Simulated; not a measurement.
# Cd2Mg4Se6Br4, r2SCAN: a self-consistent calculation at fixed positions

Program: an electronic-structure code (development build), plane waves with its own PAW datasets. The cell is a known structure type with other elements put in, at an estimated volume. It was generated, and needn't be a real material.

## Input

Lengths are in Å, energies in eV and positions fractional. Keys for the starting density, mixing and convergence are left out.

```yaml
crystal:
  lattice:
    - [0.0, 3.870864, 0.0]
    - [10.094437, -1.935432, 0.0]
    - [-4.431447, 1.935432, -10.216303]
  atoms:
    - { symbol: Cd, position: [0.3494, 0.15202, 0.45322] }
    - { symbol: Cd, position: [0.6506, 0.84798, 0.54678] }
    - { symbol: Mg, position: [0.04515, 0.3076, 0.2173] }
    - { symbol: Mg, position: [0.95485, 0.6924, 0.7827] }
    - { symbol: Mg, position: [0.70357, 0.31698, 0.90984] }
    - { symbol: Mg, position: [0.29643, 0.68302, 0.09016] }
    - { symbol: Se, position: [0.32098, 0.50351, 0.86155] }
    - { symbol: Se, position: [0.67902, 0.49649, 0.13845] }
    - { symbol: Se, position: [0.09883, 0.1723, 0.97464] }
    - { symbol: Se, position: [0.90117, 0.8277, 0.02536] }
    - { symbol: Se, position: [0.45991, 0.13546, 0.21564] }
    - { symbol: Se, position: [0.54009, 0.86454, 0.78436] }
    - { symbol: Br, position: [0.21239, 0.07395, 0.64917] }
    - { symbol: Br, position: [0.78761, 0.92605, 0.35083] }
    - { symbol: Br, position: [0.89597, 0.3383, 0.54636] }
    - { symbol: Br, position: [0.10403, 0.6617, 0.45364] }
kpoints:
  mp_grid: { grid: [5, 2, 2], shift: [0.5, 0.5, 0.5] }
magnetization:
  spin_polarized: false
scf:
  occupations: { method: fermi_dirac }
  lower_state_search: "off"
hamiltonian:
  pseudopotentials: { kind: paw }
  xc: r2scan
basis:
  ecutwfc: 500
```

## Result

- Free energy: -68293.3194 eV per cell, -4268.3325 eV per atom (its zero depends on the PAW datasets)
- Energy extrapolated to zero smearing: -68293.1227 eV per cell
- Valence electrons: 204
- k-points at the start of the run: 10
- Spin: not polarised

Electrons near each atom are the smooth valence density's integral over a sphere (radii in Å: Cd 1.40, Mg 1.40, Se 1.40, Br 1.40). The spheres may overlap, only waves up to 11 Å⁻¹ are summed, and the values aren't ionic charges.

| Atom | Electrons |
|---|---|
| Cd 1 | 18.75 |
| Cd 2 | 18.75 |
| Mg 3 | 8.89 |
| Mg 4 | 8.89 |
| Mg 5 | 8.85 |
| Mg 6 | 8.85 |
| Se 7 | 15.01 |
| Se 8 | 15.01 |
| Se 9 | 14.92 |
| Se 10 | 14.92 |
| Se 11 | 15.00 |
| Se 12 | 15.00 |
| Br 13 | 6.15 |
| Br 14 | 6.15 |
| Br 15 | 6.15 |
| Br 16 | 6.15 |

Long-wave Fourier components of the smooth valence density, as its integral over the cell times exp(-iG·r), in electrons:

| h k l | d, Å | Re | Im |
|---|---|---|---|
| 0 0 1 | 10.216 | 20.1 | 0.00 |
| 0 1 0 | 9.261 | 16.2 | 0.00 |
| 0 1 -1 | 8.829 | -2.34 | 0.00 |
| 0 1 1 | 5.807 | -54.9 | 0.00 |
| 0 1 -2 | 5.492 | -0.07 | 0.00 |
| 0 0 2 | 5.108 | 22.3 | 0.00 |
| 0 2 -1 | 5.038 | 24.7 | 0.00 |
| 0 2 0 | 4.630 | -24.6 | 0.00 |
| 0 2 -2 | 4.414 | -27.9 | 0.00 |
| 0 1 2 | 3.869 | 23.2 | 0.00 |
| 1 0 0 | 3.781 | -13.9 | 0.00 |
| 1 -1 1 | 3.781 | -13.9 | 0.00 |
| 0 1 -3 | 3.710 | -13.4 | 0.00 |
| 0 2 1 | 3.700 | -20.5 | 0.00 |

This state isn't known to be the ground state.
